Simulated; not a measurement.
# Co2Ga2, r2SCAN0: a self-consistent calculation at fixed positions

Program: an electronic-structure code (development build), plane waves with its own PAW datasets. The cell is a known structure type with other elements put in, at an estimated volume. It was generated, and needn't be a real material.

## Input

Lengths are in Å, energies in eV and positions fractional. Keys for the starting density, mixing and convergence are left out.

```yaml
crystal:
  lattice:
    - [3.722826, 0.0, 0.0]
    - [1.861413, -4.698965, 0.0]
    - [0.0, 0.0, -3.524656]
  atoms:
    - { symbol: Co, position: [0.138, 0.724, 0.75] }
    - { symbol: Co, position: [0.862, 0.276, 0.25] }
    - { symbol: Ga, position: [0.417, 0.166, 0.75] }
    - { symbol: Ga, position: [0.583, 0.834, 0.25] }
kpoints:
  mp_grid: { grid: [3, 2, 3], shift: [0, 0, 0] }
magnetization:
  spin_polarized: false
scf:
  occupations: { method: fermi_dirac }
hamiltonian:
  pseudopotentials: { kind: paw }
  xc: r2scan0
basis:
  ecutwfc: 500
```

## Result

The hybrid ran on the mesh above. Its free energy and density were then corrected to a 5×4×5 mesh, by adding the change that an r2SCAN run showed between the two meshes.

- Free energy: -17831.6347 eV per cell, -4457.9087 eV per atom (its zero depends on the PAW datasets)
- Valence electrons: 60
- k-points at the start of the run: 8
- Spin: not polarised

Electrons near each atom are the smooth valence density's integral over a sphere (radii in Å: Co 1.39, Ga 1.40). The spheres may overlap, only waves up to 11 Å⁻¹ are summed, and the values aren't ionic charges.

| Atom | Electrons |
|---|---|
| Co 1 | 16.37 |
| Co 2 | 16.37 |
| Ga 3 | 12.23 |
| Ga 4 | 12.23 |

Long-wave Fourier components of the smooth valence density, as its integral over the cell times exp(-iG·r), in electrons:

| h k l | d, Å | Re | Im |
|---|---|---|---|
| 0 1 0 | 4.699 | 6.18 | 0.00 |
| 1 0 0 | 3.461 | 0.56 | 0.00 |
| 1 1 0 | 3.461 | 0.56 | 0.00 |
| 0 1 1 | 2.820 | -9.05 | 0.00 |
| 0 1 -1 | 2.820 | 9.05 | 0.00 |
| 1 0 1 | 2.470 | 25.1 | 0.00 |
| 1 0 -1 | 2.470 | -25.1 | 0.00 |
| 1 1 1 | 2.470 | -25.1 | 0.00 |
| 1 1 -1 | 2.470 | 25.1 | 0.00 |
| 1 2 0 | 2.397 | -19.0 | 0.00 |
| 1 -1 0 | 2.397 | -19.0 | 0.00 |
| 0 2 0 | 2.349 | -28.3 | 0.00 |
| 1 2 1 | 1.982 | -23.6 | 0.00 |
| 1 2 -1 | 1.982 | 23.6 | 0.00 |

A later search on this cell and these settings reached a state 14 meV per atom lower, so the state above isn't the ground state.
